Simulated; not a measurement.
# EuAuSb, r2SCAN: a self-consistent calculation at fixed positions

Program: an electronic-structure code (development build), plane waves with its own PAW datasets. The cell is a known structure type with other elements put in, at an estimated volume. It was generated, and needn't be a real material.

## Input

Lengths are in Å, energies in eV and positions fractional. Keys for the starting density, mixing and convergence are left out.

```yaml
crystal:
  lattice:
    - [0.0, 3.519277, 3.519277]
    - [3.519277, 0.0, 3.519277]
    - [3.519277, 3.519277, 0.0]
  atoms:
    - { symbol: Eu, position: [0.0, 0.0, 0.0] }
    - { symbol: Au, position: [0.25, 0.25, 0.25] }
    - { symbol: Sb, position: [0.5, 0.5, 0.5] }
kpoints:
  mp_grid: { grid: [5, 5, 5], shift: [0.0, 0.0, 0.0] }
magnetization:
  spin_polarized: false
scf:
  occupations: { method: fermi_dirac }
hamiltonian:
  pseudopotentials: { kind: paw }
  xc: r2scan
basis:
  ecutwfc: 500
```

## Result

- Free energy: -28438.1008 eV per cell, -9479.3669 eV per atom (its zero depends on the PAW datasets)
- Energy extrapolated to zero smearing: -28438.0220 eV per cell
- Valence electrons: 51
- k-points at the start of the run: 63 (the crystal's symmetry wasn't imposed)
- Spin: not polarised

Electrons near each atom are the smooth valence density's integral over a sphere (radii in Å: Eu 1.40, Au 1.40, Sb 1.40). The spheres may overlap, only waves up to 11 Å⁻¹ are summed, and the values aren't ionic charges.

| Atom | Electrons |
|---|---|
| Eu 1 | 14.69 |
| Au 2 | 17.88 |
| Sb 3 | 13.04 |

Long-wave Fourier components of the smooth valence density, as the integral over the cell of the density times exp(-iG·r), in electrons:

| h k l | d, Å | Re | Im |
|---|---|---|---|
| 0 0 1 | 4.064 | 1.00 | -14.5 |
| 0 1 0 | 4.064 | 1.00 | -14.5 |
| 1 0 0 | 4.064 | 1.00 | -14.5 |
| 1 1 1 | 4.064 | 1.00 | 14.5 |
| 0 1 1 | 3.519 | 7.63 | 0.00 |
| 1 0 1 | 3.519 | 7.63 | 0.00 |
| 1 1 0 | 3.519 | 7.63 | 0.00 |
| 0 1 -1 | 2.489 | 25.1 | 0.00 |
| 1 0 -1 | 2.489 | 25.1 | 0.00 |
| 1 1 2 | 2.489 | 25.1 | 0.00 |
| 1 2 1 | 2.489 | 25.1 | 0.00 |
| 1 -1 0 | 2.489 | 25.1 | 0.00 |
| 2 1 1 | 2.489 | 25.1 | 0.00 |
| 0 1 2 | 2.122 | 0.30 | 7.68 |

This state isn't known to be the ground state. Spin polarisation was switched off, and a magnetic state may lie much lower.
